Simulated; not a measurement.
# AsSnB2O5F, a composed functional: a self-consistent calculation at fixed positions

Program: an electronic-structure code (development build), plane waves with its own PAW datasets. The cell is a crystal's, with a point defect. It was generated, and needn't be a real material.

## Input

Lengths are in Å, energies in eV and positions fractional. Keys for the starting density, mixing and convergence are left out.

```yaml
crystal:
  lattice:
    - [2.352882, 4.057042, 0.015791]
    - [-2.38659, 4.076503, 0.016221]
    - [-2.375828, 1.38571, 5.226594]
  atoms:
    - { symbol: As, position: [0.980236, 0.98804, 0.041662] }
    - { symbol: Sn, position: [0.555129, 0.94994, 0.532278] }
    - { symbol: B, position: [0.210914, 0.494338, 0.732158] }
    - { symbol: B, position: [0.779771, 0.489728, 0.280499] }
    - { symbol: O, position: [0.54638, 0.195605, 0.729542] }
    - { symbol: O, position: [0.243243, 0.832967, 0.725826] }
    - { symbol: O, position: [0.897483, 0.583514, 0.718226] }
    - { symbol: O, position: [0.48402, 0.78948, 0.257025] }
    - { symbol: F, position: [0.734976, 0.227507, 0.257162] }
    - { symbol: O, position: [0.065401, 0.428157, 0.305415] }
kpoints:
  mp_grid: { grid: [5, 5, 4], shift: [0.5, 0.0, 0.0] }
magnetization:
  spin_polarized: false
scf:
  occupations: { method: fermi_dirac }
  lower_state_search: "off"
hamiltonian:
  pseudopotentials: { kind: paw }
  xc: { exchange: r2scan, correlation: pbe }
total_charge: -1
basis:
  ecutwfc: 500
```

## Result

- Free energy: -14848.5914 eV per cell, -1484.8591 eV per atom (its zero depends on the PAW datasets)
- Energy extrapolated to zero smearing: -14848.5392 eV per cell
- Valence electrons: 73
- k-points at the start of the run: 51
- Spin: not polarised

Electrons near each atom are the smooth valence density's integral over a sphere (radii in Å: As 1.40, Sn 1.40, B 1.15, O 0.95, F 0.96). The spheres may overlap, only waves up to 11 Å⁻¹ are summed, and the values aren't ionic charges.

| Atom | Electrons |
|---|---|
| As 1 | 14.16 |
| Sn 2 | 14.11 |
| B 3 | 4.37 |
| B 4 | 6.12 |
| O 5 | 5.91 |
| O 6 | 5.80 |
| O 7 | 6.40 |
| O 8 | 5.96 |
| F 9 | 6.98 |
| O 10 | 6.13 |

Long-wave Fourier components of the smooth valence density, as its integral over the cell times exp(-iG·r), in electrons:

| h k l | d, Å | Re | Im |
|---|---|---|---|
| 0 0 1 | 5.221 | -4.08 | -1.82 |
| 0 1 1 | 3.979 | -1.20 | -0.84 |
| 1 0 0 | 3.952 | 1.62 | 7.56 |
| 1 1 0 | 3.929 | 0.06 | 0.71 |
| 0 1 0 | 3.633 | 14.4 | 2.55 |
| 1 1 1 | 3.621 | 13.4 | -3.73 |
| 1 0 -1 | 3.613 | 11.0 | 2.49 |
| 0 1 2 | 2.841 | 22.1 | -6.25 |
| 1 0 1 | 2.831 | 20.5 | -4.50 |
| 1 1 -1 | 2.810 | 24.7 | 6.67 |
| 0 0 2 | 2.611 | -10.9 | -7.67 |
| 1 1 2 | 2.491 | 3.32 | -0.31 |
| 0 1 -1 | 2.486 | 8.25 | -1.92 |
| 1 0 -2 | 2.480 | 1.85 | 0.55 |

This state isn't known to be the ground state.
